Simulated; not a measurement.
# Co4B2Li4Ge2, r2SCAN: a self-consistent calculation at fixed positions

Program: an electronic-structure code (development build), plane waves with its own PAW datasets. The cell is a stack of two films. It was generated, and needn't be a real material.

## Input

Lengths are in Å, energies in eV and positions fractional. Keys for the starting density, mixing and convergence are left out.

```yaml
crystal:
  lattice:
    - [4.125623, -0.022997, -0.022436]
    - [-1.99576, -3.654723, -0.000496]
    - [-0.060016, 0.035134, 11.440301]
  atoms:
    - { symbol: Co, position: [0.903544, 0.881421, 0.164126] }
    - { symbol: Co, position: [0.226778, 0.582102, 0.04927] }
    - { symbol: Co, position: [0.404211, 0.403017, 0.272369] }
    - { symbol: Co, position: [0.57792, 0.238623, 0.054557] }
    - { symbol: B, position: [0.886172, 0.374354, 0.217019] }
    - { symbol: B, position: [0.413171, 0.899763, 0.218143] }
    - { symbol: Li, position: [0.398672, 0.732013, 0.428146] }
    - { symbol: Li, position: [0.032887, 0.032856, 0.739967] }
    - { symbol: Li, position: [0.68937, 0.349583, 0.585039] }
    - { symbol: Li, position: [0.364983, 0.69756, 0.886582] }
    - { symbol: Ge, position: [0.0452, 0.038472, 0.510182] }
    - { symbol: Ge, position: [0.719535, 0.399101, 0.809852] }
kpoints:
  mp_grid: { grid: [5, 5, 2], shift: [0.5, 0.5, 0.5] }
magnetization:
  spin_polarized: false
scf:
  occupations: { method: fermi_dirac }
  lower_state_search: "off"
hamiltonian:
  pseudopotentials: { kind: paw }
  xc: r2scan
basis:
  ecutwfc: 500
```

## Result

- Free energy: -30260.3130 eV per cell, -2521.6927 eV per atom (its zero depends on the PAW datasets)
- Energy extrapolated to zero smearing: -30260.1177 eV per cell
- Valence electrons: 114
- k-points at the start of the run: 25
- Spin: not polarised

Electrons near each atom are the smooth valence density's integral over a sphere (radii in Å: Co 1.39, B 1.15, Li 1.40, Ge 1.40). The spheres may overlap, only waves up to 11 Å⁻¹ are summed, and the values aren't ionic charges.

| Atom | Electrons |
|---|---|
| Co 1 | 16.99 |
| Co 2 | 16.73 |
| Co 3 | 16.88 |
| Co 4 | 16.71 |
| B 5 | 2.79 |
| B 6 | 2.83 |
| Li 7 | 2.97 |
| Li 8 | 2.88 |
| Li 9 | 2.90 |
| Li 10 | 3.46 |
| Ge 11 | 12.79 |
| Ge 12 | 12.83 |

Long-wave Fourier components of the smooth valence density, as its integral over the cell times exp(-iG·r), in electrons:

| h k l | d, Å | Re | Im |
|---|---|---|---|
| 0 0 1 | 11.440 | 27.2 | -28.5 |
| 0 0 2 | 5.720 | 1.92 | -21.2 |
| 0 0 3 | 3.813 | -16.4 | -10.9 |
| 0 1 0 | 3.666 | -10.3 | -12.6 |
| 1 0 0 | 3.632 | -3.87 | -0.66 |
| 1 -1 0 | 3.559 | 13.1 | -10.6 |
| 0 1 -1 | 3.497 | -20.5 | 1.37 |
| 0 1 1 | 3.485 | -11.9 | 0.12 |
| 1 0 -1 | 3.474 | 0.25 | -1.87 |
| 1 0 1 | 3.449 | -23.8 | 8.60 |
| 1 -1 -1 | 3.404 | -28.3 | 15.5 |
| 1 -1 1 | 3.392 | -14.0 | -22.1 |
| 0 1 -2 | 3.095 | 5.63 | 13.3 |
| 1 0 -2 | 3.083 | 3.75 | -1.18 |

This state isn't known to be the ground state.
